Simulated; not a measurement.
# Sc2Os4, a composed functional: a self-consistent calculation at fixed positions

Program: an electronic-structure code (development build), plane waves with its own PAW datasets. The cell is a known structure type with other elements put in, at an estimated volume. It was generated, and needn't be a real material.

## Input

Lengths are in Å, energies in eV and positions fractional. Keys for the starting density, mixing and convergence are left out.

```yaml
crystal:
  lattice:
    - [0.0, 3.640688, 3.640688]
    - [3.640688, 0.0, 3.640688]
    - [3.640688, 3.640688, 0.0]
  atoms:
    - { symbol: Sc, position: [0.0, 0.0, 0.0] }
    - { symbol: Sc, position: [0.25, 0.25, 0.25] }
    - { symbol: Os, position: [0.625, 0.625, 0.625] }
    - { symbol: Os, position: [0.125, 0.625, 0.625] }
    - { symbol: Os, position: [0.625, 0.625, 0.125] }
    - { symbol: Os, position: [0.625, 0.125, 0.625] }
kpoints:
  mp_grid: { grid: [4, 4, 4], shift: [0.0, 0.0, 0.0] }
magnetization:
  spin_polarized: false
scf:
  occupations: { method: fermi_dirac }
  lower_state_search: "off"
hamiltonian:
  pseudopotentials: { kind: paw }
  xc: { exchange: rpbe, correlation: lda }
basis:
  ecutwfc: 420
```

## Result

- Free energy: -50270.0569 eV per cell, -8378.3428 eV per atom (its zero depends on the PAW datasets)
- Energy extrapolated to zero smearing: -50269.9426 eV per cell
- Valence electrons: 86
- k-points at the start of the run: 8
- Spin: not polarised

Electrons near each atom are the smooth valence density's integral over a sphere (radii in Å: Sc 1.40, Os 1.40). The spheres may overlap, only waves up to 11 Å⁻¹ are summed, and the values aren't ionic charges.

| Atom | Electrons |
|---|---|
| Sc 1 | 9.69 |
| Sc 2 | 9.69 |
| Os 3 | 15.27 |
| Os 4 | 15.27 |
| Os 5 | 15.27 |
| Os 6 | 15.27 |

Long-wave Fourier components of the smooth valence density, as the integral over the cell of the density times exp(-iG·r), in electrons:

| h k l | d, Å | Re | Im |
|---|---|---|---|
| 1 1 1 | 4.204 | -8.71 | -8.71 |
| 0 0 1 | 4.204 | -8.71 | 8.71 |
| 0 1 0 | 4.204 | -8.71 | 8.71 |
| 1 0 0 | 4.204 | -8.71 | 8.71 |
| 1 1 2 | 2.574 | 10.9 | 0.00 |
| 1 2 1 | 2.574 | 10.9 | 0.00 |
| 1 -1 0 | 2.574 | 10.9 | 0.00 |
| 2 1 1 | 2.574 | 10.9 | 0.00 |
| 0 1 -1 | 2.574 | 10.9 | 0.00 |
| 1 0 -1 | 2.574 | 10.9 | 0.00 |
| 0 1 2 | 2.195 | 13.1 | 13.1 |
| 0 2 1 | 2.195 | 13.1 | 13.1 |
| 1 0 2 | 2.195 | 13.1 | 13.1 |
| 1 2 2 | 2.195 | 13.1 | -13.1 |

This state isn't known to be the ground state.
